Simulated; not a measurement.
# Fe2O2Cl2, PBE +U with spin-orbit coupling: a self-consistent calculation at fixed positions

Program: an electronic-structure code (development build), plane waves with its own PAW datasets. The cell matches entry 1010645 of the Crystallography Open Database, at 1.034 times its volume per atom.

## Input

Lengths are in Å, energies in eV and positions fractional. Keys for the starting density, mixing and convergence are left out.

```yaml
crystal:
  lattice:
    - [3.792244, 0.0, 0.0]
    - [0.0, 3.337175, 0.0]
    - [0.0, 0.0, 7.736178]
  atoms:
    - { symbol: Fe, position: [0.0, 0.5, 0.097], spin: 4, spin_axis: [0.0, 0.0, 1.0] }
    - { symbol: Fe, position: [0.5, 0.0, 0.903], spin: -4, spin_axis: [0.0, 0.0, 1.0] }
    - { symbol: O, position: [0.0, 0.0, 0.917] }
    - { symbol: O, position: [0.5, 0.5, 0.083] }
    - { symbol: Cl, position: [0.0, 0.0, 0.305] }
    - { symbol: Cl, position: [0.5, 0.5, 0.695] }
kpoints:
  mp_grid: { grid: [5, 5, 3], shift: [0.5, 0.5, 0.0] }
magnetization:
  noncollinear: true
  spin_orbit: true
scf:
  occupations: { method: gaussian, width: 0.1557 }
hamiltonian:
  pseudopotentials: { kind: paw_fr }
  xc: pbe
  hubbard:
    projectors: all-electron-ortho-atomic
    sites: [{ species: Fe, l: d, u: 6.19, j: 0.92 }]
total_charge: 2
basis:
  ecutwfc: 420
```

## Result

- Free energy: -12261.3670 eV per cell, -2043.5612 eV per atom (its zero depends on the PAW datasets)
- Energy extrapolated to zero smearing: -12261.3318 eV per cell
- Valence electrons: 56
- k-points at the start of the run: 75 (the crystal's symmetry wasn't imposed)
- Spin: spinor wavefunctions
- Total spin moment of the cell: about (0.0, 8.0, 0.0) μB

Electrons near each atom are the smooth valence density's integral over a sphere (radii in Å: Fe 1.40, O 0.95, Cl 1.28). The spheres may overlap, only waves up to 11 Å⁻¹ are summed, and the values aren't ionic charges. The spin moments are the program's own, under a smooth weight round each atom that overlaps its neighbours', so an atom can show some of a neighbour's spin and they needn't add up to the total.

| Atom | Electrons | Spin moment (x, y, z), μB |
|---|---|---|
| Fe 1 | 15.58 | 0.00, 3.83, 0.04 |
| Fe 2 | 15.58 | 0.00, 3.83, -0.04 |
| O 3 | 5.61 | 0.00, 0.63, 0.00 |
| O 4 | 5.61 | 0.00, 0.63, 0.00 |
| Cl 5 | 5.90 | 0.00, -0.08, 0.00 |
| Cl 6 | 5.90 | 0.00, -0.08, 0.00 |

Eigenvalues of the Hubbard occupation matrices (spin and orbital together):

- Fe 1 3d: 0.04 0.09 0.10 0.29 0.36 0.92 0.97 0.99 1.00 1.00
- Fe 2 3d: 0.04 0.09 0.10 0.29 0.36 0.92 0.97 0.99 1.00 1.00

Long-wave Fourier components of the smooth valence density, as its integral over the cell times exp(-iG·r), in electrons:

| h k l | d, Å | Re | Im |
|---|---|---|---|
| 0 0 1 | 7.736 | 29.9 | 0.00 |
| 0 0 2 | 3.868 | 6.64 | 0.00 |
| 1 0 1 | 3.405 | 0.00 | -16.1 |
| 1 0 -1 | 3.405 | 0.00 | 16.1 |
| 0 1 1 | 3.064 | 0.00 | 10.7 |
| 0 1 -1 | 3.064 | 0.00 | -10.7 |
| 1 0 2 | 2.708 | 0.00 | -9.16 |
| 1 0 -2 | 2.708 | 0.00 | 9.16 |
| 0 0 3 | 2.579 | -0.76 | 0.00 |
| 0 1 2 | 2.527 | 0.00 | 28.5 |
| 0 1 -2 | 2.527 | 0.00 | -28.5 |
| 1 1 0 | 2.505 | -7.16 | 0.00 |
| 1 -1 0 | 2.505 | -7.16 | 0.00 |
| 1 1 1 | 2.383 | -10.8 | 0.00 |

This state isn't known to be the ground state.
